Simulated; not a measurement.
# PbLa, PBE: a self-consistent calculation at fixed positions

Program: an electronic-structure code (development build), plane waves with its own PAW datasets. The system is an isolated atom, molecule or cluster in a periodic box.

## Input

Lengths are in Å, energies in eV and positions fractional. Keys for the starting density, mixing and convergence are left out.

```yaml
crystal:
  lattice:
    - [10.928572, 0.0, 0.0]
    - [0.0, 10.371742, 0.0]
    - [0.0, 0.0, 12.123215]
  atoms:
    - { symbol: Pb, position: [0.419787, 0.24863, 0.791938] }
    - { symbol: La, position: [0.245771, 0.9939, 0.567606] }
kpoints:
  mp_grid: { grid: [1, 1, 1], shift: [0.0, 0.0, 0.0] }
magnetization:
  spin_polarized: false
scf:
  occupations: { method: fermi_dirac }
  lower_state_search: "off"
hamiltonian:
  pseudopotentials: { kind: paw }
  xc: pbe
basis:
  ecutwfc: 420
```

## Result

- Free energy: -18150.3259 eV per cell, -9075.1630 eV per atom (its zero depends on the PAW datasets)
- Energy extrapolated to zero smearing: -18150.0217 eV per cell
- Valence electrons: 25
- k-points at the start of the run: 1
- Spin: not polarised

Electrons near each atom are the smooth valence density's integral over a sphere (radii in Å: Pb 1.40, La 1.40). The spheres may overlap, only waves up to 11 Å⁻¹ are summed, and the values aren't ionic charges.

| Atom | Electrons |
|---|---|
| Pb 1 | 11.84 |
| La 2 | 8.09 |

Long-wave Fourier components of the smooth valence density, as its integral over the cell times exp(-iG·r), in electrons:

| h k l | d, Å | Re | Im |
|---|---|---|---|
| 0 0 1 | 12.123 | -5.60 | 17.2 |
| 1 0 0 | 10.929 | -11.4 | -16.2 |
| 0 1 0 | 10.372 | 9.82 | -12.9 |
| 1 0 1 | 8.117 | 6.69 | -3.99 |
| 1 0 -1 | 8.117 | -12.8 | 17.3 |
| 0 1 1 | 7.881 | 3.97 | 0.40 |
| 0 1 -1 | 7.881 | -20.2 | -7.39 |
| 1 1 0 | 7.523 | -5.70 | 2.03 |
| 1 -1 0 | 7.523 | 5.84 | -19.8 |
| 1 1 1 | 6.392 | -8.46 | 4.50 |
| 1 1 -1 | 6.392 | 4.65 | 15.6 |
| 1 -1 1 | 6.392 | 15.1 | 10.2 |
| 1 -1 -1 | 6.392 | -12.0 | -0.66 |
| 0 0 2 | 6.062 | -4.90 | -0.24 |

This state isn't known to be the ground state.
